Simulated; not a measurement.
# Sn2, PBE: a self-consistent calculation at fixed positions

Program: an electronic-structure code (development build), plane waves with its own PAW datasets. The system is an isolated atom, molecule or cluster in a periodic box.

## Input

Lengths are in Å, energies in eV and positions fractional. Keys for the starting density, mixing and convergence are left out.

```yaml
crystal:
  lattice:
    - [13.763965, 0.0, 0.0]
    - [0.0, 9.323284, 0.0]
    - [0.0, 0.0, 12.782996]
  atoms:
    - { symbol: Sn, position: [0.950446, 0.323107, 0.074893] }
    - { symbol: Sn, position: [0.146651, 0.435367, 0.235355] }
kpoints:
  mp_grid: { grid: [1, 1, 1], shift: [0.0, 0.0, 0.0] }
magnetization:
  spin_polarized: false
scf:
  occupations: { method: methfessel_paxton, width: 0.015 }
  lower_state_search: "off"
hamiltonian:
  pseudopotentials: { kind: paw }
  xc: pbe
basis:
  ecutwfc: 420
```

## Result

- Free energy: -12043.3420 eV per cell, -6021.6710 eV per atom (its zero depends on the PAW datasets)
- Energy extrapolated to zero smearing: -12043.3399 eV per cell
- Valence electrons: 28
- k-points at the start of the run: 1
- Spin: not polarised

Electrons near each atom are the smooth valence density's integral over a sphere (radii in Å: Sn 1.40). The spheres may overlap, only waves up to 11 Å⁻¹ are summed, and the values aren't ionic charges.

| Atom | Electrons |
|---|---|
| Sn 1 | 11.94 |
| Sn 2 | 11.94 |

Long-wave Fourier components of the smooth valence density, as its integral over the cell times exp(-iG·r), in electrons:

| h k l | d, Å | Re | Im |
|---|---|---|---|
| 1 0 0 | 13.764 | 21.0 | -6.63 |
| 0 0 1 | 12.783 | 13.2 | -19.5 |
| 1 0 1 | 9.367 | 3.26 | -10.9 |
| 1 0 -1 | 9.367 | 20.3 | 16.1 |
| 0 1 0 | 9.323 | -17.7 | -16.8 |
| 1 1 0 | 7.719 | -12.8 | -6.26 |
| 1 -1 0 | 7.719 | -11.8 | 21.3 |
| 0 1 1 | 7.533 | -16.1 | 3.52 |
| 0 1 -1 | 7.533 | 4.03 | -24.5 |
| 2 0 0 | 6.882 | 6.71 | -4.69 |
| 1 1 1 | 6.608 | -2.14 | 1.23 |
| 1 1 -1 | 6.608 | -3.09 | -21.6 |
| 1 -1 1 | 6.608 | 7.91 | 15.7 |
| 1 -1 -1 | 6.608 | -23.6 | 2.11 |

This state isn't known to be the ground state.
